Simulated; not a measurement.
# F6AsK, LDA with spin-orbit coupling: a self-consistent calculation at fixed positions

Program: an electronic-structure code (development build), plane waves with its own PAW datasets. The cell matches entry 2310854 of the Crystallography Open Database, at 1.022 times its volume per atom.

## Input

Lengths are in Å, energies in eV and positions fractional. Keys for the starting density, mixing and convergence are left out.

```yaml
crystal:
  lattice:
    - [3.70291391, 2.13787876, 2.42932709]
    - [-3.70291391, 2.13787876, 2.42932709]
    - [0.0, -4.27575751, 2.42932709]
  atoms:
    - { symbol: F, position: [0.269, 0.269, 0.918] }
    - { symbol: F, position: [0.918, 0.269, 0.269] }
    - { symbol: F, position: [0.269, 0.918, 0.269] }
    - { symbol: F, position: [0.731, 0.731, 0.082] }
    - { symbol: F, position: [0.082, 0.731, 0.731] }
    - { symbol: F, position: [0.731, 0.082, 0.731] }
    - { symbol: As, position: [0.0, 0.0, 0.0] }
    - { symbol: K, position: [0.5, 0.5, 0.5] }
kpoints:
  mp_grid: { grid: [4, 4, 4], shift: [0.0, 0.0, 0.0] }
magnetization:
  noncollinear: true
  spin_orbit: true
scf:
  occupations: { method: fermi_dirac, width: 0.1168 }
hamiltonian:
  pseudopotentials: { kind: paw_fr }
  xc: lda
basis:
  ecutwfc: 420
```

## Result

- Free energy: -11034.2554 eV per cell, -1379.2819 eV per atom (its zero depends on the PAW datasets)
- Energy extrapolated to zero smearing: -11034.2554 eV per cell
- Valence electrons: 66
- k-points at the start of the run: 13
- Spin: spinor wavefunctions, with every site's spin moment under 0.01 μB

Electrons near each atom are the smooth valence density's integral over a sphere (radii in Å: F 0.96, As 1.40, K 1.40). The spheres may overlap, only waves up to 11 Å⁻¹ are summed, and the values aren't ionic charges.

| Atom | Electrons |
|---|---|
| F 1 | 6.64 |
| F 2 | 6.64 |
| F 3 | 6.64 |
| F 4 | 6.64 |
| F 5 | 6.64 |
| F 6 | 6.64 |
| As 7 | 15.37 |
| K 8 | 7.79 |

Long-wave Fourier components of the smooth valence density, as the integral over the cell of the density times exp(-iG·r), in electrons:

| h k l | d, Å | Re | Im |
|---|---|---|---|
| 0 0 1 | 4.815 | 13.3 | 0.00 |
| 1 0 0 | 4.815 | 13.3 | 0.00 |
| 0 1 0 | 4.815 | 13.3 | 0.00 |
| 1 0 -1 | 3.703 | 14.5 | 0.00 |
| 0 1 -1 | 3.703 | 14.5 | 0.00 |
| 1 -1 0 | 3.703 | 14.5 | 0.00 |
| 1 0 1 | 3.168 | 13.0 | 0.00 |
| 0 1 1 | 3.168 | 13.0 | 0.00 |
| 1 1 0 | 3.168 | 13.0 | 0.00 |
| 1 1 -1 | 2.935 | 15.3 | 0.00 |
| 1 -1 -1 | 2.935 | 15.3 | 0.00 |
| 1 -1 1 | 2.935 | 15.3 | 0.00 |
| 1 1 1 | 2.429 | -22.8 | 0.00 |
| 0 0 2 | 2.407 | -1.13 | 0.00 |

This state isn't known to be the ground state.
